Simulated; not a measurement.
# Pb2Ag2Br2O2, ωPBEh: a self-consistent calculation at fixed positions

Program: an electronic-structure code (development build), plane waves with its own PAW datasets. The cell matches entry 1509154 of the Crystallography Open Database, at 1.035 times its volume per atom.

## Input

Lengths are in Å, energies in eV and positions fractional. Keys for the starting density, mixing and convergence are left out.

```yaml
crystal:
  lattice:
    - [4.027346, 0.0, 0.0]
    - [0.0, 4.027346, 0.0]
    - [0.0, 0.0, 11.198873]
  atoms:
    - { symbol: Pb, position: [0.25, 0.25, 0.8912] }
    - { symbol: Pb, position: [0.75, 0.75, 0.1088] }
    - { symbol: Ag, position: [0.25, 0.25, 0.3447] }
    - { symbol: Ag, position: [0.75, 0.75, 0.6553] }
    - { symbol: Br, position: [0.25, 0.25, 0.596] }
    - { symbol: Br, position: [0.75, 0.75, 0.404] }
    - { symbol: O, position: [0.75, 0.25, 0.0] }
    - { symbol: O, position: [0.25, 0.75, 0.0] }
kpoints:
  mp_grid: { grid: [3, 3, 1], shift: [0, 0, 0] }
magnetization:
  spin_polarized: false
scf:
  occupations: { method: fermi_dirac }
hamiltonian:
  pseudopotentials: { kind: paw }
  xc: wpbeh
basis:
  ecutwfc: 420
```

## Result

The hybrid ran on the mesh above. Its free energy and density were then corrected to a 5×5×2 mesh, by adding the change that a PBE run showed between the two meshes.

- Free energy: -45681.8089 eV per cell, -5710.2261 eV per atom (its zero depends on the PAW datasets)
- Valence electrons: 92
- k-points at the start of the run: 3
- Spin: not polarised

Electrons near each atom are the smooth valence density's integral over a sphere (radii in Å: Pb 1.40, Ag 1.40, Br 1.40, O 0.95). The spheres may overlap, only waves up to 11 Å⁻¹ are summed, and the values aren't ionic charges.

| Atom | Electrons |
|---|---|
| Pb 1 | 11.91 |
| Pb 2 | 11.91 |
| Ag 3 | 17.82 |
| Ag 4 | 17.82 |
| Br 5 | 6.10 |
| Br 6 | 6.10 |
| O 7 | 5.64 |
| O 8 | 5.64 |

Long-wave Fourier components of the smooth valence density, as its integral over the cell times exp(-iG·r), in electrons:

| h k l | d, Å | Re | Im |
|---|---|---|---|
| 0 0 1 | 11.199 | 0.92 | 0.00 |
| 0 0 2 | 5.599 | 7.41 | 0.00 |
| 0 1 1 | 3.790 | -7.73 | 0.00 |
| 0 1 -1 | 3.790 | 7.73 | 0.00 |
| 1 0 1 | 3.790 | -7.73 | 0.00 |
| 1 0 -1 | 3.790 | 7.73 | 0.00 |
| 0 0 3 | 3.733 | 31.8 | 0.00 |
| 0 1 2 | 3.269 | 34.7 | 0.00 |
| 0 1 -2 | 3.269 | -34.7 | 0.00 |
| 1 0 2 | 3.269 | 34.7 | 0.00 |
| 1 0 -2 | 3.269 | -34.7 | 0.00 |
| 1 1 0 | 2.848 | -34.9 | 0.00 |
| 1 -1 0 | 2.848 | 34.9 | 0.00 |
| 0 0 4 | 2.800 | -25.4 | 0.00 |

This state isn't known to be the ground state.
